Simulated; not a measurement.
# Y4Mo4Sn4, r2SCAN with spin-orbit coupling: a self-consistent calculation at fixed positions

Program: an electronic-structure code (development build), plane waves with its own PAW datasets. The cell is a known structure type with other elements put in, at an estimated volume. It was generated, and needn't be a real material.

## Input

Lengths are in Å, energies in eV and positions fractional. Keys for the starting density, mixing and convergence are left out.

```yaml
crystal:
  lattice:
    - [7.401859, 0.0, 0.0]
    - [0.0, 4.634207, 0.0]
    - [0.0, 0.0, 7.900927]
  atoms:
    - { symbol: "Y", position: [0.0, 0.25, 0.7] }
    - { symbol: "Y", position: [0.5, 0.75, 0.2] }
    - { symbol: "Y", position: [0.5, 0.25, 0.8] }
    - { symbol: "Y", position: [0.0, 0.75, 0.3] }
    - { symbol: Mo, position: [0.199, 0.25, 0.09] }
    - { symbol: Mo, position: [0.301, 0.75, 0.59] }
    - { symbol: Mo, position: [0.699, 0.25, 0.41] }
    - { symbol: Mo, position: [0.801, 0.75, 0.91] }
    - { symbol: Sn, position: [0.301, 0.25, 0.41] }
    - { symbol: Sn, position: [0.199, 0.75, 0.91] }
    - { symbol: Sn, position: [0.801, 0.25, 0.09] }
    - { symbol: Sn, position: [0.699, 0.75, 0.59] }
kpoints:
  mp_grid: { grid: [3, 4, 3], shift: [0.5, 0.5, 0.5] }
magnetization:
  noncollinear: true
  spin_orbit: true
scf:
  occupations: { method: gaussian, width: 0.0378 }
hamiltonian:
  pseudopotentials: { kind: paw_fr }
  xc: r2scan
basis:
  ecutwfc: 500
```

## Result

- Free energy: -59380.4710 eV per cell, -4948.3726 eV per atom (its zero depends on the PAW datasets)
- Energy extrapolated to zero smearing: -59380.4638 eV per cell
- Valence electrons: 156
- k-points at the start of the run: 8
- Spin: spinor wavefunctions, with every site's spin moment under 0.01 μB

Electrons near each atom are the smooth valence density's integral over a sphere (radii in Å: Y 1.40, Mo 1.40, Sn 1.40). The spheres may overlap, only waves up to 11 Å⁻¹ are summed, and the values aren't ionic charges.

| Atom | Electrons |
|---|---|
| Y 1 | 8.87 |
| Y 2 | 8.87 |
| Y 3 | 8.87 |
| Y 4 | 8.87 |
| Mo 5 | 12.66 |
| Mo 6 | 12.66 |
| Mo 7 | 12.66 |
| Mo 8 | 12.66 |
| Sn 9 | 12.58 |
| Sn 10 | 12.58 |
| Sn 11 | 12.58 |
| Sn 12 | 12.58 |

Long-wave Fourier components of the smooth valence density, as its integral over the cell times exp(-iG·r), in electrons:

| h k l | d, Å | Re | Im |
|---|---|---|---|
| 1 0 1 | 5.402 | 14.1 | 0.00 |
| 1 0 -1 | 5.402 | 14.1 | 0.00 |
| 0 1 1 | 3.997 | -16.5 | 0.00 |
| 0 1 -1 | 3.997 | 16.5 | 0.00 |
| 0 0 2 | 3.950 | 11.5 | 0.00 |
| 2 0 0 | 3.701 | -35.1 | 0.00 |
| 1 1 1 | 3.517 | 0.92 | 0.00 |
| 1 1 -1 | 3.517 | 0.92 | 0.00 |
| 1 -1 1 | 3.517 | -0.92 | 0.00 |
| 1 -1 -1 | 3.517 | -0.92 | 0.00 |
| 1 0 2 | 3.485 | 1.04 | 0.00 |
| 1 0 -2 | 3.485 | -1.04 | 0.00 |
| 2 0 1 | 3.352 | 0.48 | 0.00 |
| 2 0 -1 | 3.352 | -0.48 | 0.00 |

A later search on this cell and these settings reached a lower state, so the state above isn't the ground state.
